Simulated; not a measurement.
# RbZn4Sc3, r2SCAN: a self-consistent calculation at fixed positions

Program: an electronic-structure code (development build), plane waves with its own PAW datasets. The cell is a known structure type with other elements put in, then strained and with its atoms displaced. It was generated, and needn't be a real material.

## Input

Lengths are in Å, energies in eV and positions fractional. Keys for the starting density, mixing and convergence are left out.

```yaml
crystal:
  lattice:
    - [4.175588, -0.051282, -0.09293]
    - [-0.051282, 4.046093, 0.080528]
    - [-0.230688, 0.199901, 10.566729]
  atoms:
    - { symbol: Rb, position: [0.010039, 0.014246, 0.505515] }
    - { symbol: Zn, position: [0.011269, 0.513462, 0.166162] }
    - { symbol: Zn, position: [0.49794, 0.998354, 0.151489] }
    - { symbol: Zn, position: [0.997452, 0.481076, 0.839525] }
    - { symbol: Zn, position: [0.483021, 0.004016, 0.830018] }
    - { symbol: Sc, position: [0.530926, 0.525364, 0.295773] }
    - { symbol: Sc, position: [0.503302, 0.510143, 0.703222] }
    - { symbol: Sc, position: [0.009298, 0.992397, 0.007506] }
kpoints:
  mp_grid: { grid: [4, 5, 2], shift: [0.5, 0.5, 0.5] }
magnetization:
  spin_polarized: false
scf:
  occupations: { method: fermi_dirac, width: 0.0504 }
  lower_state_search: "off"
hamiltonian:
  pseudopotentials: { kind: paw }
  xc: r2scan
basis:
  ecutwfc: 500
```

## Result

- Free energy: -22997.9513 eV per cell, -2874.7439 eV per atom (its zero depends on the PAW datasets)
- Energy extrapolated to zero smearing: -22997.9183 eV per cell
- Valence electrons: 90
- k-points at the start of the run: 20
- Spin: not polarised

Electrons near each atom are the smooth valence density's integral over a sphere (radii in Å: Rb 1.40, Zn 1.40, Sc 1.40). The spheres may overlap, only waves up to 11 Å⁻¹ are summed, and the values aren't ionic charges.

| Atom | Electrons |
|---|---|
| Rb 1 | 7.52 |
| Zn 2 | 11.50 |
| Zn 3 | 11.50 |
| Zn 4 | 11.44 |
| Zn 5 | 11.47 |
| Sc 6 | 9.68 |
| Sc 7 | 9.73 |
| Sc 8 | 9.69 |

Long-wave Fourier components of the smooth valence density, as its integral over the cell times exp(-iG·r), in electrons:

| h k l | d, Å | Re | Im |
|---|---|---|---|
| 0 0 1 | 10.553 | 20.6 | 0.28 |
| 0 0 2 | 5.277 | -18.3 | -2.13 |
| 1 0 0 | 4.172 | -2.01 | -0.86 |
| 0 1 0 | 4.043 | -1.99 | 1.14 |
| 1 0 -1 | 3.938 | 4.89 | -0.34 |
| 0 1 1 | 3.824 | 9.34 | 0.69 |
| 1 0 1 | 3.823 | 7.36 | -2.37 |
| 0 1 -1 | 3.728 | 3.87 | -0.43 |
| 0 0 3 | 3.518 | -23.3 | -2.60 |
| 1 0 -2 | 3.344 | 22.8 | -1.56 |
| 0 1 2 | 3.270 | 24.4 | -3.21 |
| 1 0 2 | 3.206 | 20.8 | -0.64 |
| 0 1 -2 | 3.152 | 20.6 | 0.84 |
| 1 -1 0 | 2.938 | -10.7 | -0.89 |

This state isn't known to be the ground state.
